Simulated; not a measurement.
# N, revPBE0: a self-consistent calculation at fixed positions

Program: an electronic-structure code (development build), plane waves with its own PAW datasets. The system is an isolated atom, molecule or cluster in a periodic box.

## Input

Lengths are in Å, energies in eV and positions fractional. Keys for the starting density, mixing and convergence are left out.

```yaml
crystal:
  lattice:
    - [8.758085, 0.0, 0.0]
    - [0.0, 8.758085, 0.0]
    - [0.0, 0.0, 8.758085]
  atoms:
    - { symbol: "N", position: [0.5, 0.5, 0.5], spin: 2.0 }
kpoints:
  mp_grid: { grid: [1, 1, 1], shift: [0, 0, 0] }
magnetization:
  spin_polarized: true
scf:
  occupations: { method: fermi_dirac }
hamiltonian:
  pseudopotentials: { kind: paw }
  xc: revpbe0
basis:
  ecutwfc: 420
total_charge: 1
```

## Result

- Free energy: -367.9381 eV per cell, -367.9381 eV per atom (its zero depends on the PAW datasets)
- Energy extrapolated to zero smearing: -367.9381 eV per cell
- Valence electrons: 4
- k-points at the start of the run: 1
- Spin: collinear
- Total spin moment of the cell: about 2.0 μB

Electrons near each atom are the smooth valence density's integral over a sphere (radii in Å: N 1.02). The spheres may overlap, only waves up to 11 Å⁻¹ are summed, and the values aren't ionic charges. The spin moments are the program's own, from other spheres that don't overlap.

| Atom | Electrons | Spin moment, μB |
|---|---|---|
| N 1 | 3.50 | 2.00 |

Long-wave Fourier components of the smooth valence density, as its integral over the cell times exp(-iG·r), in electrons:

| h k l | d, Å | Re | Im |
|---|---|---|---|
| 0 0 1 | 8.758 | -3.82 | 0.00 |
| 0 1 0 | 8.758 | -3.83 | 0.00 |
| 1 0 0 | 8.758 | -3.82 | 0.00 |
| 0 1 1 | 6.193 | 3.62 | 0.00 |
| 0 1 -1 | 6.193 | 3.70 | 0.00 |
| 1 0 1 | 6.193 | 3.62 | 0.00 |
| 1 0 -1 | 6.193 | 3.68 | 0.00 |
| 1 1 0 | 6.193 | 3.68 | 0.00 |
| 1 -1 0 | 6.193 | 3.62 | 0.00 |
| 1 1 1 | 5.056 | -3.46 | 0.00 |
| 1 1 -1 | 5.056 | -3.59 | 0.00 |
| 1 -1 1 | 5.056 | -3.47 | 0.00 |
| 1 -1 -1 | 5.056 | -3.45 | 0.00 |
| 0 0 2 | 4.379 | 3.35 | 0.00 |

This state isn't known to be the ground state.
